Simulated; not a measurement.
# I2Au2Se4KCs, PBE: a self-consistent calculation at fixed positions

Program: an electronic-structure code (development build), plane waves with its own PAW datasets. The cell is a crystal's, with a point defect. It was generated, and needn't be a real material.

## Input

Lengths are in Å, energies in eV and positions fractional. Keys for the starting density, mixing and convergence are left out.

```yaml
crystal:
  lattice:
    - [7.125046, 0.002361, -0.009051]
    - [3.560002, -7.669307, -0.025895]
    - [0.0083, -0.018357, -6.511741]
  atoms:
    - { symbol: I, position: [0.756327, 0.018573, 0.497628] }
    - { symbol: I, position: [0.251173, 0.022028, 0.497489] }
    - { symbol: Au, position: [0.525271, 0.979342, 0.001642] }
    - { symbol: Au, position: [0.024722, 0.002156, 0.998276] }
    - { symbol: Se, position: [0.611468, 0.782773, 0.720538] }
    - { symbol: Se, position: [0.867824, 0.214521, 0.720406] }
    - { symbol: Se, position: [0.422653, 0.195049, 0.297014] }
    - { symbol: Se, position: [0.10178, 0.785416, 0.300031] }
    - { symbol: K, position: [0.258112, 0.492874, 0.775269] }
    - { symbol: Cs, position: [0.76168, 0.492864, 0.243862] }
kpoints:
  mp_grid: { grid: [3, 3, 3], shift: [0.0, 0.5, 0.5] }
magnetization:
  spin_polarized: false
scf:
  occupations: { method: fermi_dirac }
  lower_state_search: "off"
hamiltonian:
  pseudopotentials: { kind: paw }
  xc: pbe
basis:
  ecutwfc: 420
```

## Result

- Free energy: -70408.1923 eV per cell, -7040.8192 eV per atom (its zero depends on the PAW datasets)
- Energy extrapolated to zero smearing: -70408.1105 eV per cell
- Valence electrons: 154
- k-points at the start of the run: 14
- Spin: not polarised

Electrons near each atom are the smooth valence density's integral over a sphere (radii in Å: I 1.40, Au 1.40, Se 1.40, K 1.40, Cs 1.40). The spheres may overlap, only waves up to 11 Å⁻¹ are summed, and the values aren't ionic charges.

| Atom | Electrons |
|---|---|
| I 1 | 15.11 |
| I 2 | 15.08 |
| Au 3 | 17.82 |
| Au 4 | 17.78 |
| Se 5 | 15.02 |
| Se 6 | 15.04 |
| Se 7 | 15.04 |
| Se 8 | 14.93 |
| K 9 | 7.77 |
| Cs 10 | 6.68 |

Long-wave Fourier components of the smooth valence density, as its integral over the cell times exp(-iG·r), in electrons:

| h k l | d, Å | Re | Im |
|---|---|---|---|
| 0 1 0 | 7.670 | 65.2 | -1.87 |
| 0 0 1 | 6.512 | -8.37 | 1.09 |
| 1 0 0 | 6.464 | -1.87 | 3.94 |
| 1 1 0 | 6.460 | 1.29 | 1.33 |
| 0 1 1 | 4.978 | 0.06 | 1.86 |
| 0 1 -1 | 4.950 | -0.66 | 7.91 |
| 1 1 1 | 4.597 | 18.9 | -2.48 |
| 1 0 -1 | 4.588 | 19.7 | 0.93 |
| 1 0 1 | 4.587 | -20.0 | -0.47 |
| 1 1 -1 | 4.575 | -20.4 | -4.97 |
| 1 -1 0 | 4.156 | -3.47 | 0.95 |
| 1 2 0 | 4.153 | 0.68 | -6.30 |
| 0 2 0 | 3.835 | 17.5 | -5.04 |
| 2 1 0 | 3.562 | 59.7 | -2.32 |

This state isn't known to be the ground state.
